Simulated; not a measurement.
# Pb4Se2H10, a composed functional: a self-consistent calculation at fixed positions

Program: an electronic-structure code (development build), plane waves with its own PAW datasets. The cell is a known structure type with other elements put in, at an estimated volume, with no exact symmetry. It was generated, and needn't be a real material.

## Input

Lengths are in Å, energies in eV and positions fractional. Keys for the starting density, mixing and convergence are left out.

```yaml
crystal:
  lattice:
    - [-0.02886787, 5.61967098, 0.01207813]
    - [6.93240938, -2.84471509, -0.08380497]
    - [3.18241477, -0.02917759, -6.4042249]
  atoms:
    - { symbol: Pb, position: [0.13564, 0.289217, 0.898254] }
    - { symbol: Pb, position: [0.879466, 0.688642, 0.095818] }
    - { symbol: Pb, position: [0.547252, 0.047321, 0.760632] }
    - { symbol: Pb, position: [0.484954, 0.94335, 0.278957] }
    - { symbol: Se, position: [0.834432, 0.651963, 0.659348] }
    - { symbol: Se, position: [0.158456, 0.346426, 0.35795] }
    - { symbol: H, position: [0.124137, 0.224277, 0.573213] }
    - { symbol: H, position: [0.896483, 0.797019, 0.403843] }
    - { symbol: H, position: [0.072458, 0.703017, 0.758543] }
    - { symbol: H, position: [0.380455, 0.310866, 0.257156] }
    - { symbol: H, position: [0.946119, 0.295955, 0.245272] }
    - { symbol: H, position: [0.668255, 0.696493, 0.774866] }
    - { symbol: H, position: [0.741093, 0.439842, 0.712067] }
    - { symbol: H, position: [0.279831, 0.579676, 0.284416] }
    - { symbol: H, position: [0.248499, 0.004484, 0.021988] }
    - { symbol: H, position: [0.765346, 0.010121, 0.993059] }
kpoints:
  mp_grid: { grid: [4, 3, 3], shift: [0.5, 0.5, 0.5] }
magnetization:
  spin_polarized: false
scf:
  occupations: { method: fermi_dirac, width: 0.0471 }
  lower_state_search: "off"
hamiltonian:
  pseudopotentials: { kind: paw }
  xc: { exchange: r2scan, correlation: pbesol }
basis:
  ecutwfc: 500
```

## Result

- Free energy: -58856.1017 eV per cell, -3678.5064 eV per atom (its zero depends on the PAW datasets)
- Energy extrapolated to zero smearing: -58856.0742 eV per cell
- Valence electrons: 98
- k-points at the start of the run: 18
- Spin: not polarised

Electrons near each atom are the smooth valence density's integral over a sphere (radii in Å: Pb 1.40, Se 1.40, H 0.66). The spheres may overlap, only waves up to 11 Å⁻¹ are summed, and the values aren't ionic charges.

| Atom | Electrons |
|---|---|
| Pb 1 | 11.96 |
| Pb 2 | 11.93 |
| Pb 3 | 11.97 |
| Pb 4 | 11.93 |
| Se 5 | 15.76 |
| Se 6 | 15.78 |
| H 7 | 0.77 |
| H 8 | 0.61 |
| H 9 | 0.68 |
| H 10 | 0.62 |
| H 11 | 0.70 |
| H 12 | 0.70 |
| H 13 | 0.82 |
| H 14 | 0.71 |
| H 15 | 0.60 |
| H 16 | 0.63 |

Long-wave Fourier components of the smooth valence density, as its integral over the cell times exp(-iG·r), in electrons:

| h k l | d, Å | Re | Im |
|---|---|---|---|
| 0 0 1 | 6.368 | 1.39 | 1.16 |
| 0 1 0 | 6.160 | -1.83 | 0.08 |
| 0 1 1 | 5.996 | 3.89 | 0.48 |
| 1 -1 0 | 5.127 | 0.80 | 1.66 |
| 1 0 0 | 5.099 | 9.67 | 1.79 |
| 1 -1 -1 | 4.433 | -11.1 | -4.12 |
| 1 0 1 | 4.396 | -11.2 | 1.15 |
| 0 1 -1 | 3.671 | 5.90 | -0.01 |
| 1 0 -1 | 3.664 | 17.0 | 0.68 |
| 1 -1 1 | 3.663 | 13.8 | -1.18 |
| 0 1 2 | 3.567 | 21.4 | 2.50 |
| 1 -2 -1 | 3.536 | 0.52 | 4.02 |
| 1 1 1 | 3.499 | 0.94 | 0.27 |
| 0 2 1 | 3.457 | 18.4 | -4.55 |

This state isn't known to be the ground state.
